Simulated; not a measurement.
# TiO2, r2SCAN50: a self-consistent calculation at fixed positions

Program: an electronic-structure code (development build), plane waves with its own PAW datasets. The cell is a known structure type with other elements put in, then strained and with its atoms displaced. It was generated, and needn't be a real material.

## Input

Lengths are in Å, energies in eV and positions fractional. Keys for the starting density, mixing and convergence are left out.

```yaml
crystal:
  lattice:
    - [-0.000352, 2.540126, 2.485772]
    - [2.518031, -0.010616, 2.496037]
    - [2.52241, 2.554769, -0.014996]
  atoms:
    - { symbol: Ti, position: [0.982329, 0.046589, 0.984771], spin: 1.0 }
    - { symbol: O, position: [0.241219, 0.282329, 0.249205] }
    - { symbol: O, position: [0.752744, 0.749424, 0.80988] }
kpoints:
  mp_grid: { grid: [4, 4, 4], shift: [0, 0, 0] }
magnetization:
  spin_polarized: true
scf:
  occupations: { method: fermi_dirac, width: 0.142 }
hamiltonian:
  pseudopotentials: { kind: paw }
  xc: r2scan50
basis:
  ecutwfc: 500
```

## Result

The hybrid ran on the mesh above. Its free energy and density were then corrected to a 6×6×6 mesh, by adding the change that an r2SCAN run showed between the two meshes.

- Free energy: -3640.4308 eV per cell, -1213.4769 eV per atom (its zero depends on the PAW datasets)
- Valence electrons: 24
- k-points at the start of the run: 36
- Spin: collinear, with every site's spin moment under 0.01 μB

Electrons near each atom are the smooth valence density's integral over a sphere (radii in Å: Ti 1.40, O 0.95). The spheres may overlap, only waves up to 11 Å⁻¹ are summed, and the values aren't ionic charges.

| Atom | Electrons |
|---|---|
| Ti 1 | 10.70 |
| O 2 | 5.75 |
| O 3 | 5.76 |

Long-wave Fourier components of the smooth valence density, as its integral over the cell times exp(-iG·r), in electrons:

| h k l | d, Å | Re | Im |
|---|---|---|---|
| 0 0 1 | 2.927 | 8.45 | 0.32 |
| 0 1 0 | 2.920 | 5.58 | -1.86 |
| 1 0 0 | 2.905 | 7.05 | 0.75 |
| 1 1 1 | 2.904 | 5.67 | -0.30 |
| 1 0 1 | 2.553 | -1.86 | 2.61 |
| 0 1 1 | 2.520 | -1.79 | 1.09 |
| 1 1 0 | 2.498 | -2.07 | -0.45 |
| 1 1 2 | 1.795 | 8.41 | -2.09 |
| 0 1 -1 | 1.794 | 8.62 | -1.11 |
| 1 -1 0 | 1.792 | 8.71 | 2.17 |
| 2 1 1 | 1.777 | 8.76 | -1.12 |
| 1 0 -1 | 1.776 | 8.86 | 1.07 |
| 1 2 1 | 1.773 | 8.30 | -3.24 |
| 1 0 2 | 1.540 | 1.48 | 1.46 |

This state isn't known to be the ground state. A hybrid can settle in a wrong state on a partly filled d or f shell, so these values are doubtful.
